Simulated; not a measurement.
# In4N4Zn2Si2Eu2, a composed functional: a self-consistent calculation at fixed positions

Program: an electronic-structure code (development build), plane waves with its own PAW datasets. The cell is a stack of two films. It was generated, and needn't be a real material.

## Input

Lengths are in Å, energies in eV and positions fractional. Keys for the starting density, mixing and convergence are left out.

```yaml
crystal:
  lattice:
    - [3.81524, -0.004629, 0.008861]
    - [1.903611, 3.316504, 0.00549]
    - [0.046949, 0.006484, 20.133494]
  atoms:
    - { symbol: In, position: [0.360549, 0.631715, 0.020083] }
    - { symbol: In, position: [0.703005, 0.971981, 0.118098] }
    - { symbol: In, position: [0.981039, 0.27441, 0.216631] }
    - { symbol: In, position: [0.370755, 0.59558, 0.304941] }
    - { symbol: "N", position: [0.046481, 0.258204, 0.076539] }
    - { symbol: "N", position: [0.410436, 0.611168, 0.177274] }
    - { symbol: "N", position: [0.689825, 0.890724, 0.257077] }
    - { symbol: "N", position: [0.06278, 0.272121, 0.356453] }
    - { symbol: Zn, position: [0.997327, 0.585885, 0.919556] }
    - { symbol: Zn, position: [0.357104, 0.901485, 0.614291] }
    - { symbol: Si, position: [0.01321, 0.558992, 0.628976] }
    - { symbol: Si, position: [0.268929, 0.028841, 0.906087] }
    - { symbol: Eu, position: [0.733128, 0.259307, 0.761991] }
    - { symbol: Eu, position: [0.647114, 0.209085, 0.487856] }
kpoints:
  mp_grid: { grid: [5, 5, 1], shift: [0.5, 0.0, 0.5] }
magnetization:
  spin_polarized: false
scf:
  occupations: { method: fermi_dirac }
  lower_state_search: "off"
hamiltonian:
  pseudopotentials: { kind: paw }
  xc: { exchange: { pbe: 0.77, b88: 0.23 }, correlation: pbe }
basis:
  ecutwfc: 420
```

## Result

- Free energy: -49382.5277 eV per cell, -3527.3234 eV per atom (its zero depends on the PAW datasets)
- Energy extrapolated to zero smearing: -49381.5809 eV per cell
- Valence electrons: 138
- k-points at the start of the run: 13
- Spin: not polarised

Electrons near each atom are the smooth valence density's integral over a sphere (radii in Å: In 1.40, N 1.02, Zn 1.40, Si 1.40, Eu 1.40). The spheres may overlap, only waves up to 11 Å⁻¹ are summed, and the values aren't ionic charges.

| Atom | Electrons |
|---|---|
| In 1 | 11.55 |
| In 2 | 11.56 |
| In 3 | 11.79 |
| In 4 | 11.49 |
| N 5 | 4.68 |
| N 6 | 4.77 |
| N 7 | 4.74 |
| N 8 | 4.48 |
| Zn 9 | 12.01 |
| Zn 10 | 11.80 |
| Si 11 | 3.54 |
| Si 12 | 3.90 |
| Eu 13 | 14.67 |
| Eu 14 | 14.65 |

Long-wave Fourier components of the smooth valence density, as its integral over the cell times exp(-iG·r), in electrons:

| h k l | d, Å | Re | Im |
|---|---|---|---|
| 0 0 1 | 20.133 | 10.3 | -16.5 |
| 0 0 2 | 10.067 | -5.01 | -12.2 |
| 0 0 3 | 6.711 | -1.47 | 8.47 |
| 0 0 4 | 5.033 | 11.8 | -3.21 |
| 0 0 5 | 4.027 | -8.02 | 3.31 |
| 0 0 6 | 3.356 | -9.59 | 16.6 |
| 0 1 0 | 3.319 | -4.43 | -9.23 |
| 1 0 0 | 3.311 | -5.45 | 5.86 |
| 1 1 0 | 3.304 | 16.4 | -0.70 |
| 0 1 1 | 3.275 | -9.67 | 15.5 |
| 0 1 -1 | 3.274 | -13.4 | 9.36 |
| 1 0 1 | 3.269 | 8.97 | -2.14 |
| 1 0 -1 | 3.265 | 17.6 | -3.04 |
| 1 1 1 | 3.263 | -7.01 | 3.93 |

This state isn't known to be the ground state.
